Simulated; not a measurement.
# Br8Th2, PBE: a self-consistent calculation at fixed positions

Program: an electronic-structure code (development build), plane waves with its own PAW datasets. The cell is a known structure type with other elements put in, at an estimated volume. It was generated, and needn't be a real material.

## Input

Lengths are in Å, energies in eV and positions fractional. Keys for the starting density, mixing and convergence are left out.

```yaml
crystal:
  lattice:
    - [-4.391834, 4.391834, 3.870909]
    - [4.391834, -4.391834, 3.870909]
    - [4.391834, 4.391834, -3.870909]
  atoms:
    - { symbol: Br, position: [0.196, 0.916, 0.28], spin: 0.1 }
    - { symbol: Br, position: [0.666, 0.886, 0.22], spin: 0.1 }
    - { symbol: Br, position: [0.636, 0.916, 0.72], spin: 0.1 }
    - { symbol: Br, position: [0.666, 0.446, 0.78], spin: 0.1 }
    - { symbol: Br, position: [0.554, 0.334, 0.22], spin: 0.1 }
    - { symbol: Br, position: [0.084, 0.804, 0.72], spin: 0.1 }
    - { symbol: Br, position: [0.114, 0.334, 0.78], spin: 0.1 }
    - { symbol: Br, position: [0.084, 0.364, 0.28], spin: 0.1 }
    - { symbol: Th, position: [0.0, 0.0, 0.0], spin: 0.1 }
    - { symbol: Th, position: [0.75, 0.25, 0.5], spin: 0.1 }
kpoints:
  mp_grid: { grid: [3, 3, 3], shift: [0.5, 0.5, 0.5] }
magnetization:
  spin_polarized: true
scf:
  occupations: { method: fermi_dirac, width: 0.0858 }
hamiltonian:
  pseudopotentials: { kind: paw }
  xc: pbe
basis:
  ecutwfc: 420
total_charge: -1.0
```

## Result

- Free energy: -48736.9651 eV per cell, -4873.6965 eV per atom (its zero depends on the PAW datasets)
- Energy extrapolated to zero smearing: -48736.8884 eV per cell
- Valence electrons: 81
- k-points at the start of the run: 6
- Spin: collinear, with every site's spin moment under 0.01 μB

Electrons near each atom are the smooth valence density's integral over a sphere (radii in Å: Br 1.40, Th 1.40). The spheres may overlap, only waves up to 11 Å⁻¹ are summed, and the values aren't ionic charges.

| Atom | Electrons |
|---|---|
| Br 1 | 6.30 |
| Br 2 | 6.30 |
| Br 3 | 6.30 |
| Br 4 | 6.30 |
| Br 5 | 6.30 |
| Br 6 | 6.30 |
| Br 7 | 6.30 |
| Br 8 | 6.30 |
| Th 9 | 8.98 |
| Th 10 | 8.98 |

Long-wave Fourier components of the smooth valence density, as its integral over the cell times exp(-iG·r), in electrons:

| h k l | d, Å | Re | Im |
|---|---|---|---|
| 0 1 0 | 5.808 | 9.70 | -9.70 |
| 0 1 -1 | 5.808 | 9.70 | 9.70 |
| 1 0 0 | 5.808 | 9.70 | 9.70 |
| 1 0 -1 | 5.808 | 9.70 | -9.70 |
| 1 -1 1 | 4.392 | 14.8 | 0.00 |
| 1 -1 -1 | 4.392 | 14.8 | 0.00 |
| 0 1 1 | 3.503 | 0.78 | 0.78 |
| 0 1 -2 | 3.503 | 0.78 | -0.78 |
| 1 0 1 | 3.503 | 0.78 | -0.78 |
| 1 0 -2 | 3.503 | 0.78 | 0.78 |
| 1 -2 0 | 3.503 | 0.78 | -0.78 |
| 1 -2 1 | 3.503 | 0.78 | 0.78 |
| 2 -1 0 | 3.503 | 0.78 | -0.78 |
| 2 -1 -1 | 3.503 | 0.78 | 0.78 |

This state isn't known to be the ground state.
